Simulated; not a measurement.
# V2F4, r2SCAN: a self-consistent calculation at fixed positions

Program: an electronic-structure code (development build), plane waves with its own PAW datasets. The cell is a known structure type with other elements put in, at an estimated volume. It was generated, and needn't be a real material.

## Input

Lengths are in Å, energies in eV and positions fractional. Keys for the starting density, mixing and convergence are left out.

```yaml
crystal:
  lattice:
    - [4.484079, 0.0, 0.0]
    - [0.0, 4.484079, 0.0]
    - [0.0, 0.0, 2.959007]
  atoms:
    - { symbol: V, position: [0.0, 0.0, 0.0], spin: 2.0 }
    - { symbol: V, position: [0.5, 0.5, 0.5], spin: -2.0 }
    - { symbol: F, position: [0.303, 0.303, 0.0] }
    - { symbol: F, position: [0.197, 0.803, 0.5] }
    - { symbol: F, position: [0.697, 0.697, 0.0] }
    - { symbol: F, position: [0.803, 0.197, 0.5] }
kpoints:
  mp_grid: { grid: [4, 4, 6], shift: [0.0, 0.0, 0.5] }
magnetization:
  spin_polarized: true
  magnetic_field: -31.36
scf:
  occupations: { method: fermi_dirac }
hamiltonian:
  pseudopotentials: { kind: paw }
  xc: r2scan
basis:
  ecutwfc: 500
```

## Result

- Free energy: -9078.1947 eV per cell, -1513.0324 eV per atom (its zero depends on the PAW datasets)
- Energy extrapolated to zero smearing: -9078.1947 eV per cell
- Valence electrons: 54
- k-points at the start of the run: 21
- Spin: collinear
- Total spin moment of the cell: about 0.0 μB

Electrons near each atom are the smooth valence density's integral over a sphere (radii in Å: V 1.40, F 0.96). The spheres may overlap, only waves up to 11 Å⁻¹ are summed, and the values aren't ionic charges. The spin moments are the program's own, from other spheres that don't overlap.

| Atom | Electrons | Spin moment, μB |
|---|---|---|
| V 1 | 13.34 | 2.08 |
| V 2 | 13.34 | -2.08 |
| F 3 | 6.89 | -0.02 |
| F 4 | 6.89 | 0.02 |
| F 5 | 6.89 | -0.02 |
| F 6 | 6.89 | 0.02 |

Long-wave Fourier components of the smooth valence density, as its integral over the cell times exp(-iG·r), in electrons:

| h k l | d, Å | Re | Im |
|---|---|---|---|
| 1 1 0 | 3.171 | 19.9 | 0.00 |
| 1 -1 0 | 3.171 | 19.9 | 0.00 |
| 0 1 1 | 2.470 | 8.26 | 0.00 |
| 0 1 -1 | 2.470 | 8.26 | 0.00 |
| 1 0 1 | 2.470 | 8.26 | 0.00 |
| 1 0 -1 | 2.470 | 8.26 | 0.00 |
| 0 2 0 | 2.242 | -0.77 | 0.00 |
| 2 0 0 | 2.242 | -0.77 | 0.00 |
| 1 1 1 | 2.163 | -15.6 | 0.00 |
| 1 1 -1 | 2.163 | -15.6 | 0.00 |
| 1 -1 1 | 2.163 | 15.6 | 0.00 |
| 1 -1 -1 | 2.163 | 15.6 | 0.00 |
| 1 2 0 | 2.005 | 9.43 | 0.00 |
| 1 -2 0 | 2.005 | -9.43 | 0.00 |

This state isn't known to be the ground state.
